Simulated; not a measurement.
# NAlBr5, r2SCAN: a self-consistent calculation at fixed positions

Program: an electronic-structure code (development build), plane waves with its own PAW datasets. The cell is a known structure type with other elements put in, at an estimated volume. It was generated, and needn't be a real material.

## Input

Lengths are in Å, energies in eV and positions fractional. Keys for the starting density, mixing and convergence are left out.

```yaml
crystal:
  lattice:
    - [0.0, 0.0, 4.561704]
    - [4.678869, -3.941761, 2.280852]
    - [4.678869, 3.941761, -2.280852]
  atoms:
    - { symbol: "N", position: [0.0, 0.0, 0.0] }
    - { symbol: Al, position: [0.0, 0.5, 0.5] }
    - { symbol: Br, position: [0.0, 0.74, 0.74] }
    - { symbol: Br, position: [0.0, 0.26, 0.26] }
    - { symbol: Br, position: [0.5, 0.5, 0.5] }
    - { symbol: Br, position: [0.71, 0.79, 0.21] }
    - { symbol: Br, position: [0.29, 0.21, 0.79] }
kpoints:
  mp_grid: { grid: [5, 3, 3], shift: [0.0, 0.5, 0.5] }
magnetization:
  spin_polarized: false
scf:
  occupations: { method: fermi_dirac, width: 0.0388 }
  lower_state_search: "off"
hamiltonian:
  pseudopotentials: { kind: paw }
  xc: r2scan
basis:
  ecutwfc: 500
```

## Result

- Free energy: -14885.3368 eV per cell, -2126.4767 eV per atom (its zero depends on the PAW datasets)
- Energy extrapolated to zero smearing: -14885.3204 eV per cell
- Valence electrons: 43
- k-points at the start of the run: 16
- Spin: not polarised

Electrons near each atom are the smooth valence density's integral over a sphere (radii in Å: N 1.02, Al 1.40, Br 1.40). The spheres may overlap, only waves up to 11 Å⁻¹ are summed, and the values aren't ionic charges.

| Atom | Electrons |
|---|---|
| N 1 | 4.08 |
| Al 2 | 3.16 |
| Br 3 | 6.15 |
| Br 4 | 6.15 |
| Br 5 | 6.32 |
| Br 6 | 6.07 |
| Br 7 | 6.07 |

Long-wave Fourier components of the smooth valence density, as its integral over the cell times exp(-iG·r), in electrons:

| h k l | d, Å | Re | Im |
|---|---|---|---|
| 0 0 1 | 6.029 | -0.96 | 0.00 |
| 0 1 0 | 6.029 | -0.96 | 0.00 |
| 0 1 1 | 4.679 | 10.2 | 0.00 |
| 1 0 -1 | 4.100 | -2.10 | 0.00 |
| 1 1 0 | 4.100 | -2.10 | 0.00 |
| 1 0 0 | 3.948 | 6.90 | 0.00 |
| 1 1 -1 | 3.948 | 6.89 | 0.00 |
| 0 1 -1 | 3.942 | 9.87 | 0.00 |
| 1 0 -2 | 3.018 | -6.34 | 0.00 |
| 1 1 1 | 3.018 | -6.34 | 0.00 |
| 1 2 0 | 3.018 | -6.34 | 0.00 |
| 1 -1 -1 | 3.018 | -6.34 | 0.00 |
| 0 0 2 | 3.015 | -4.26 | 0.00 |
| 0 2 0 | 3.015 | -4.26 | 0.00 |

This state isn't known to be the ground state.
